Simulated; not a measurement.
# Fe4O4Cl4, r2SCAN +U: a self-consistent calculation at fixed positions

Program: an electronic-structure code (development build), plane waves with its own PAW datasets. The cell matches entry 1010309 of the Crystallography Open Database, at 1.018 times its volume per atom.

## Input

Lengths are in Å, energies in eV and positions fractional. Keys for the starting density, mixing and convergence are left out.

```yaml
crystal:
  lattice:
    - [3.77284139, 7.99842375, 0.0]
    - [0.0, 7.99842375, 3.32010043]
    - [3.77284139, 0.0, 3.32010043]
  atoms:
    - { symbol: Fe, position: [0.2985, 0.7985, 0.7015] }
    - { symbol: Fe, position: [0.7985, 0.2985, 0.2015] }
    - { symbol: Fe, position: [0.2015, 0.7015, 0.2985] }
    - { symbol: Fe, position: [0.7015, 0.2015, 0.7985] }
    - { symbol: O, position: [0.4585, 0.4585, 0.5415] }
    - { symbol: O, position: [0.9585, 0.9585, 0.0415] }
    - { symbol: O, position: [0.0415, 0.0415, 0.4585] }
    - { symbol: O, position: [0.5415, 0.5415, 0.9585] }
    - { symbol: Cl, position: [0.1525, 0.1525, 0.8475] }
    - { symbol: Cl, position: [0.6525, 0.6525, 0.3475] }
    - { symbol: Cl, position: [0.3475, 0.3475, 0.1525] }
    - { symbol: Cl, position: [0.8475, 0.8475, 0.6525] }
kpoints:
  mp_grid: { grid: [4, 4, 4], shift: [0.0, 0.5, 0.5] }
magnetization:
  spin_polarized: true
scf:
  occupations: { method: gaussian, width: 0.013 }
hamiltonian:
  pseudopotentials: { kind: paw }
  xc: r2scan
  hubbard:
    projectors: all-electron-ortho-atomic
    sites: [{ species: Fe, l: d, u_eff: 2.44 }]
basis:
  ecutwfc: 500
```

## Result

- Free energy: -24553.4728 eV per cell, -2046.1227 eV per atom (its zero depends on the PAW datasets)
- Energy extrapolated to zero smearing: -24553.4728 eV per cell
- Valence electrons: 116
- k-points at the start of the run: 32 (the crystal's symmetry wasn't imposed)
- Spin: collinear
- Total spin moment of the cell: about 0.0 μB

Electrons near each atom are the smooth valence density's integral over a sphere (radii in Å: Fe 1.40, O 0.95, Cl 1.28). The spheres may overlap, only waves up to 11 Å⁻¹ are summed, and the values aren't ionic charges. The spin moments are the program's own, from other spheres that don't overlap.

| Atom | Electrons | Spin moment, μB |
|---|---|---|
| Fe 1 | 15.75 | 3.79 |
| Fe 2 | 15.75 | -3.79 |
| Fe 3 | 15.75 | -3.79 |
| Fe 4 | 15.75 | 3.79 |
| O 5 | 5.78 | 0.00 |
| O 6 | 5.78 | 0.00 |
| O 7 | 5.78 | 0.00 |
| O 8 | 5.78 | 0.00 |
| Cl 9 | 6.27 | 0.00 |
| Cl 10 | 6.27 | 0.00 |
| Cl 11 | 6.27 | 0.00 |
| Cl 12 | 6.27 | 0.00 |

Long-wave Fourier components of the smooth valence density, as its integral over the cell times exp(-iG·r), in electrons:

| h k l | d, Å | Re | Im |
|---|---|---|---|
| 1 1 0 | 7.998 | 60.3 | 0.00 |
| 2 2 0 | 3.999 | 12.9 | 0.00 |
| 2 1 1 | 3.412 | 0.00 | -32.8 |
| 0 1 -1 | 3.412 | 0.00 | -32.8 |
| 1 0 -1 | 3.066 | 0.00 | 21.1 |
| 1 2 1 | 3.066 | 0.00 | 21.1 |
| 1 2 -1 | 2.744 | 0.00 | -17.7 |
| 3 2 1 | 2.744 | 0.00 | -17.7 |
| 3 3 0 | 2.666 | -0.66 | 0.00 |
| 2 3 1 | 2.554 | 0.00 | 58.5 |
| 2 1 -1 | 2.554 | 0.00 | 58.5 |
| 1 1 2 | 2.492 | -13.9 | 0.00 |
| 1 -1 0 | 2.492 | -13.9 | 0.00 |
| 2 2 2 | 2.380 | -21.5 | 0.00 |

This state isn't known to be the ground state.
